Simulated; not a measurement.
# Sm2P4Cu2Zn, a composed functional: a self-consistent calculation at fixed positions

Program: an electronic-structure code (development build), plane waves with its own PAW datasets. The cell is a crystal's, with a point defect. It was generated, and needn't be a real material.

## Input

Lengths are in Å, energies in eV and positions fractional. Keys for the starting density, mixing and convergence are left out.

```yaml
crystal:
  lattice:
    - [0.021207, 3.960937, 7.0e-05]
    - [4.017414, 0.021207, -0.006964]
    - [2.036935, 1.990894, -9.921082]
  atoms:
    - { symbol: Sm, position: [0.134046, 0.13242, 0.764386] }
    - { symbol: Sm, position: [0.879812, 0.883772, 0.238453] }
    - { symbol: P, position: [0.347729, 0.29238, 0.328823] }
    - { symbol: P, position: [0.649022, 0.651076, 0.668632] }
    - { symbol: Cu, position: [0.742023, 0.248433, 0.499466] }
    - { symbol: Cu, position: [0.232797, 0.728953, 0.509865] }
    - { symbol: P, position: [0.491833, 0.989968, 0.005042] }
    - { symbol: P, position: [0.965144, 0.491517, 0.992924] }
    - { symbol: Zn, position: [0.494178, 0.52355, 0.035147] }
kpoints:
  mp_grid: { grid: [5, 5, 2], shift: [0.5, 0.5, 0.5] }
magnetization:
  spin_polarized: false
scf:
  occupations: { method: cold, width: 0.0121 }
  lower_state_search: "off"
hamiltonian:
  pseudopotentials: { kind: paw }
  xc: { exchange: { slater: 0.75, rpbe: 0.25 }, correlation: lyp }
basis:
  ecutwfc: 420
```

## Result

- Free energy: -35307.9224 eV per cell, -3923.1025 eV per atom (its zero depends on the PAW datasets)
- Energy extrapolated to zero smearing: -35307.9226 eV per cell
- Valence electrons: 102
- k-points at the start of the run: 25
- Spin: not polarised

Electrons near each atom are the smooth valence density's integral over a sphere (radii in Å: Sm 1.40, P 1.39, Cu 1.40, Zn 1.40). The spheres may overlap, only waves up to 11 Å⁻¹ are summed, and the values aren't ionic charges.

| Atom | Electrons |
|---|---|
| Sm 1 | 13.70 |
| Sm 2 | 13.72 |
| P 3 | 4.48 |
| P 4 | 4.52 |
| Cu 5 | 18.39 |
| Cu 6 | 18.41 |
| P 7 | 5.23 |
| P 8 | 5.22 |
| Zn 9 | 12.92 |

Long-wave Fourier components of the smooth valence density, as its integral over the cell times exp(-iG·r), in electrons:

| h k l | d, Å | Re | Im |
|---|---|---|---|
| 0 0 1 | 9.918 | -18.6 | -1.43 |
| 0 0 2 | 4.959 | 22.1 | -5.91 |
| 0 1 1 | 3.940 | 5.21 | 1.68 |
| 0 1 0 | 3.935 | 1.55 | 0.08 |
| 1 0 0 | 3.884 | 3.05 | -0.49 |
| 1 0 1 | 3.884 | 4.82 | 1.49 |
| 0 1 2 | 3.439 | -14.2 | 6.39 |
| 0 1 -1 | 3.428 | -14.1 | 1.23 |
| 1 0 -1 | 3.398 | -18.8 | -1.79 |
| 1 0 2 | 3.398 | -15.9 | 5.03 |
| 0 0 3 | 3.306 | -19.1 | -2.43 |
| 1 1 1 | 2.836 | -4.44 | -7.86 |
| 0 1 3 | 2.828 | -21.6 | 6.45 |
| 0 1 -2 | 2.818 | -26.1 | -2.32 |

This state isn't known to be the ground state.
